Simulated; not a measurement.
# Ba2Zn2F7, a composed functional: a self-consistent calculation at fixed positions

Program: an electronic-structure code (development build), plane waves with its own PAW datasets. The cell is a crystal's, with a point defect. It was generated, and needn't be a real material.

## Input

Lengths are in Å, energies in eV and positions fractional. Keys for the starting density, mixing and convergence are left out.

```yaml
crystal:
  lattice:
    - [4.093286, 0.061982, 0.104069]
    - [1.939207, -7.571301, -0.262309]
    - [-0.144781, -0.252297, -5.864415]
  atoms:
    - { symbol: Ba, position: [0.796524, 0.293996, 0.539306] }
    - { symbol: Ba, position: [0.170284, 0.693182, 0.010908] }
    - { symbol: Zn, position: [0.378016, 0.180945, 0.99633] }
    - { symbol: Zn, position: [0.565472, 0.848527, 0.488125] }
    - { symbol: F, position: [0.23017, 0.405122, 0.803167] }
    - { symbol: F, position: [0.720907, 0.610752, 0.305269] }
    - { symbol: F, position: [0.371058, 0.331649, 0.282765] }
    - { symbol: F, position: [0.676591, 0.669429, 0.790922] }
    - { symbol: F, position: [0.510944, 0.95093, 0.155179] }
    - { symbol: F, position: [0.929921, 0.151705, 0.988932] }
    - { symbol: F, position: [0.079796, 0.841405, 0.483619] }
kpoints:
  mp_grid: { grid: [5, 3, 3], shift: [0.0, 0.0, 0.0] }
magnetization:
  spin_polarized: false
scf:
  occupations: { method: fermi_dirac }
  lower_state_search: "off"
hamiltonian:
  pseudopotentials: { kind: paw }
  xc: { exchange: b88, correlation: pbe }
basis:
  ecutwfc: 420
```

## Result

- Free energy: -24282.8154 eV per cell, -2207.5287 eV per atom (its zero depends on the PAW datasets)
- Energy extrapolated to zero smearing: -24282.7893 eV per cell
- Valence electrons: 93
- k-points at the start of the run: 23
- Spin: not polarised

Electrons near each atom are the smooth valence density's integral over a sphere (radii in Å: Ba 1.40, Zn 1.40, F 0.96). The spheres may overlap, only waves up to 11 Å⁻¹ are summed, and the values aren't ionic charges.

| Atom | Electrons |
|---|---|
| Ba 1 | 7.44 |
| Ba 2 | 7.39 |
| Zn 3 | 11.69 |
| Zn 4 | 11.28 |
| F 5 | 6.72 |
| F 6 | 6.71 |
| F 7 | 6.76 |
| F 8 | 6.74 |
| F 9 | 6.73 |
| F 10 | 6.72 |
| F 11 | 6.70 |

Long-wave Fourier components of the smooth valence density, as its integral over the cell times exp(-iG·r), in electrons:

| h k l | d, Å | Re | Im |
|---|---|---|---|
| 0 1 0 | 7.580 | 2.68 | 1.67 |
| 0 0 1 | 5.844 | 4.19 | -5.02 |
| 0 1 1 | 4.826 | 2.95 | -21.2 |
| 0 1 -1 | 4.452 | -0.17 | -9.51 |
| 1 0 0 | 3.974 | -14.1 | -1.22 |
| 1 1 0 | 3.922 | -16.9 | -1.85 |
| 0 2 0 | 3.790 | -19.4 | 4.00 |
| 1 0 -1 | 3.396 | -0.46 | -21.9 |
| 0 2 1 | 3.308 | 3.59 | -30.5 |
| 1 1 -1 | 3.295 | -6.10 | 4.35 |
| 1 -1 0 | 3.220 | 7.58 | 1.58 |
| 1 1 1 | 3.220 | -4.32 | 10.0 |
| 1 0 1 | 3.186 | 0.98 | -4.50 |
| 1 2 0 | 3.139 | 10.6 | -5.24 |

This state isn't known to be the ground state.
